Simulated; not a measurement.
# Ca2Ni2N2, PBEsol: a self-consistent calculation at fixed positions

Program: an electronic-structure code (development build), plane waves with its own PAW datasets. The cell matches entry 1005001 of the Crystallography Open Database, at 1.012 times its volume per atom.

## Input

Lengths are in Å, energies in eV and positions fractional. Keys for the starting density, mixing and convergence are left out.

```yaml
crystal:
  lattice:
    - [3.59566337, 0.0, 0.0]
    - [0.0, 3.59566337, 0.0]
    - [0.0, 0.0, 7.03849926]
  atoms:
    - { symbol: Ca, position: [0.0, 0.0, 0.25] }
    - { symbol: Ca, position: [0.0, 0.0, 0.75] }
    - { symbol: Ni, position: [0.5, 0.5, 0.0], spin: 2, spin_axis: [0.44721, 0.0, 0.89443] }
    - { symbol: Ni, position: [0.5, 0.5, 0.5], spin: 2, spin_axis: [0.44721, 0.0, -0.89443] }
    - { symbol: "N", position: [0.0, 0.5, 0.0] }
    - { symbol: "N", position: [0.5, 0.0, 0.5] }
kpoints:
  mp_grid: { grid: [5, 5, 3], shift: [0.0, 0.0, 0.5] }
magnetization:
  noncollinear: true
  spin_orbit: false
scf:
  occupations: { method: fermi_dirac, width: 0.087 }
hamiltonian:
  pseudopotentials: { kind: paw }
  xc: pbesol
basis:
  ecutwfc: 420
```

## Result

- Free energy: -15958.7176 eV per cell, -2659.7863 eV per atom (its zero depends on the PAW datasets)
- Energy extrapolated to zero smearing: -15958.6676 eV per cell
- Valence electrons: 66
- k-points at the start of the run: 12
- Spin: spinor wavefunctions
- Total spin moment of the cell: about (0.5, 0.0, 0.0) μB

Electrons near each atom are the smooth valence density's integral over a sphere (radii in Å: Ca 1.40, Ni 1.38, N 1.02). The spheres may overlap, only waves up to 11 Å⁻¹ are summed, and the values aren't ionic charges. The spin moments are the program's own, under a smooth weight round each atom that overlaps its neighbours', so an atom can show some of a neighbour's spin and they needn't add up to the total.

| Atom | Electrons | Spin moment (x, y, z), μB |
|---|---|---|
| Ca 1 | 8.62 | 0.01, 0.00, 0.00 |
| Ca 2 | 8.62 | 0.01, 0.00, 0.00 |
| Ni 3 | 18.28 | 0.19, 0.00, 0.01 |
| Ni 4 | 18.28 | 0.19, 0.00, -0.01 |
| N 5 | 4.92 | 0.10, 0.00, 0.00 |
| N 6 | 4.92 | 0.10, 0.00, 0.00 |

Long-wave Fourier components of the smooth valence density, as its integral over the cell times exp(-iG·r), in electrons:

| h k l | d, Å | Re | Im |
|---|---|---|---|
| 0 1 0 | 3.596 | -16.4 | 0.00 |
| 1 0 0 | 3.596 | -16.4 | 0.00 |
| 0 0 2 | 3.519 | 24.0 | 0.00 |
| 0 1 1 | 3.202 | -7.14 | 0.00 |
| 0 1 -1 | 3.202 | -7.14 | 0.00 |
| 1 0 1 | 3.202 | 7.14 | 0.00 |
| 1 0 -1 | 3.202 | 7.14 | 0.00 |
| 1 1 0 | 2.542 | 28.8 | 0.00 |
| 1 -1 0 | 2.542 | 28.8 | 0.00 |
| 0 1 2 | 2.515 | -34.1 | 0.00 |
| 0 1 -2 | 2.515 | -34.1 | 0.00 |
| 1 0 2 | 2.515 | -34.1 | 0.00 |
| 1 0 -2 | 2.515 | -34.1 | 0.00 |
| 1 1 2 | 2.061 | 9.59 | 0.00 |

This state isn't known to be the ground state.
